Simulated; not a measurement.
# Au2La2Sb4, PBE: a self-consistent calculation at fixed positions

Program: an electronic-structure code (development build), plane waves with its own PAW datasets. The cell is a known structure type with other elements put in, then strained and with its atoms displaced. It was generated, and needn't be a real material.

## Input

Lengths are in Å, energies in eV and positions fractional. Keys for the starting density, mixing and convergence are left out.

```yaml
crystal:
  lattice:
    - [4.435031, -0.006975, -0.041158]
    - [-0.006975, 4.338067, -0.017753]
    - [-0.101851, -0.043932, 10.869642]
  atoms:
    - { symbol: Au, position: [0.812834, 0.15744, 0.981291] }
    - { symbol: Au, position: [0.285162, 0.723965, 0.998886] }
    - { symbol: La, position: [0.257656, 0.226323, 0.752708] }
    - { symbol: La, position: [0.779262, 0.758286, 0.246766] }
    - { symbol: Sb, position: [0.250487, 0.289269, 0.313265] }
    - { symbol: Sb, position: [0.77401, 0.692669, 0.688103] }
    - { symbol: Sb, position: [0.772769, 0.292381, 0.502707] }
    - { symbol: Sb, position: [0.235763, 0.83013, 0.507837] }
kpoints:
  mp_grid: { grid: [4, 4, 2], shift: [0.0, 0.5, 0.5] }
magnetization:
  spin_polarized: false
scf:
  occupations: { method: fermi_dirac, width: 0.0709 }
  lower_state_search: "off"
hamiltonian:
  pseudopotentials: { kind: paw }
  xc: pbe
basis:
  ecutwfc: 420
```

## Result

- Free energy: -64737.7997 eV per cell, -8092.2250 eV per atom (its zero depends on the PAW datasets)
- Energy extrapolated to zero smearing: -64737.7523 eV per cell
- Valence electrons: 120
- k-points at the start of the run: 16
- Spin: not polarised

Electrons near each atom are the smooth valence density's integral over a sphere (radii in Å: Au 1.40, La 1.40, Sb 1.40). The spheres may overlap, only waves up to 11 Å⁻¹ are summed, and the values aren't ionic charges.

| Atom | Electrons |
|---|---|
| Au 1 | 17.69 |
| Au 2 | 17.69 |
| La 3 | 8.28 |
| La 4 | 8.23 |
| Sb 5 | 13.30 |
| Sb 6 | 13.36 |
| Sb 7 | 13.28 |
| Sb 8 | 13.23 |

Long-wave Fourier components of the smooth valence density, as its integral over the cell times exp(-iG·r), in electrons:

| h k l | d, Å | Re | Im |
|---|---|---|---|
| 0 0 1 | 10.868 | -2.62 | 3.27 |
| 0 0 2 | 5.434 | 23.8 | 2.50 |
| 1 0 0 | 4.434 | 7.76 | -1.15 |
| 0 1 0 | 4.338 | 2.74 | 0.87 |
| 1 0 -1 | 4.133 | 8.55 | -1.51 |
| 1 0 1 | 4.079 | -10.2 | 0.21 |
| 0 1 -1 | 4.040 | 12.0 | 2.86 |
| 0 1 1 | 4.018 | -0.74 | 4.09 |
| 0 0 3 | 3.623 | 24.6 | 6.78 |
| 1 0 -2 | 3.467 | -8.30 | -0.92 |
| 1 0 2 | 3.405 | 13.3 | -1.04 |
| 0 1 -2 | 3.404 | -6.15 | -0.44 |
| 0 1 2 | 3.377 | 26.4 | 3.33 |
| 1 -1 0 | 3.106 | -9.43 | 4.59 |

This state isn't known to be the ground state.
